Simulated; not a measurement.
# Yb3Pt3In3, PBE: a self-consistent calculation at fixed positions

Program: an electronic-structure code (development build), plane waves with its own PAW datasets. The cell is a known structure type with other elements put in, then strained and with its atoms displaced. It was generated, and needn't be a real material.

## Input

Lengths are in Å, energies in eV and positions fractional. Keys for the starting density, mixing and convergence are left out.

```yaml
crystal:
  lattice:
    - [3.637174, 6.707094, -0.009499]
    - [-3.747129, 6.770577, 0.033258]
    - [-0.022338, 0.007166, 3.773098]
  atoms:
    - { symbol: Yb, position: [0.420175, 0.589599, 0.493718] }
    - { symbol: Yb, position: [0.586747, 0.008597, 0.495227] }
    - { symbol: Yb, position: [0.015235, 0.393597, 0.502729] }
    - { symbol: Pt, position: [0.997812, 0.010188, 0.50017] }
    - { symbol: Pt, position: [0.326702, 0.343824, 0.002496] }
    - { symbol: Pt, position: [0.690508, 0.659043, 0.011284] }
    - { symbol: In, position: [0.745089, 0.248915, 0.02704] }
    - { symbol: In, position: [0.267334, 0.991281, 0.008029] }
    - { symbol: In, position: [0.998127, 0.733673, 0.997145] }
kpoints:
  mp_grid: { grid: [3, 3, 5], shift: [0.0, 0.0, 0.0] }
magnetization:
  spin_polarized: true
scf:
  occupations: { method: fermi_dirac }
hamiltonian:
  pseudopotentials: { kind: paw }
  xc: pbe
basis:
  ecutwfc: 420
```

## Result

- Free energy: -95755.0313 eV per cell, -10639.4479 eV per atom (its zero depends on the PAW datasets)
- Energy extrapolated to zero smearing: -95754.8277 eV per cell
- Valence electrons: 165
- k-points at the start of the run: 23
- Spin: collinear, with every site's spin moment under 0.01 μB

Electrons near each atom are the smooth valence density's integral over a sphere (radii in Å: Yb 1.40, Pt 1.40, In 1.40). The spheres may overlap, only waves up to 11 Å⁻¹ are summed, and the values aren't ionic charges.

| Atom | Electrons |
|---|---|
| Yb 1 | 22.08 |
| Yb 2 | 22.10 |
| Yb 3 | 22.15 |
| Pt 4 | 17.15 |
| Pt 5 | 17.08 |
| Pt 6 | 17.05 |
| In 7 | 11.71 |
| In 8 | 11.64 |
| In 9 | 11.64 |

Long-wave Fourier components of the smooth valence density, as its integral over the cell times exp(-iG·r), in electrons:

| h k l | d, Å | Re | Im |
|---|---|---|---|
| 1 1 0 | 6.738 | -6.18 | -0.22 |
| 0 1 0 | 6.521 | -5.10 | -3.37 |
| 1 0 0 | 6.430 | -3.50 | -0.11 |
| 1 2 0 | 3.866 | 6.99 | 16.3 |
| 2 1 0 | 3.809 | 2.54 | -17.4 |
| 0 0 1 | 3.773 | -15.5 | -3.92 |
| 1 -1 0 | 3.692 | 6.52 | 19.4 |
| 2 2 0 | 3.369 | 24.6 | -2.76 |
| 1 1 1 | 3.297 | -6.80 | 1.09 |
| 1 1 -1 | 3.287 | -5.54 | 3.66 |
| 0 1 1 | 3.283 | -6.90 | 3.77 |
| 1 0 -1 | 3.266 | -3.41 | -0.61 |
| 0 2 0 | 3.261 | 22.8 | -2.85 |
| 0 1 -1 | 3.249 | -5.95 | 3.82 |

This state isn't known to be the ground state.
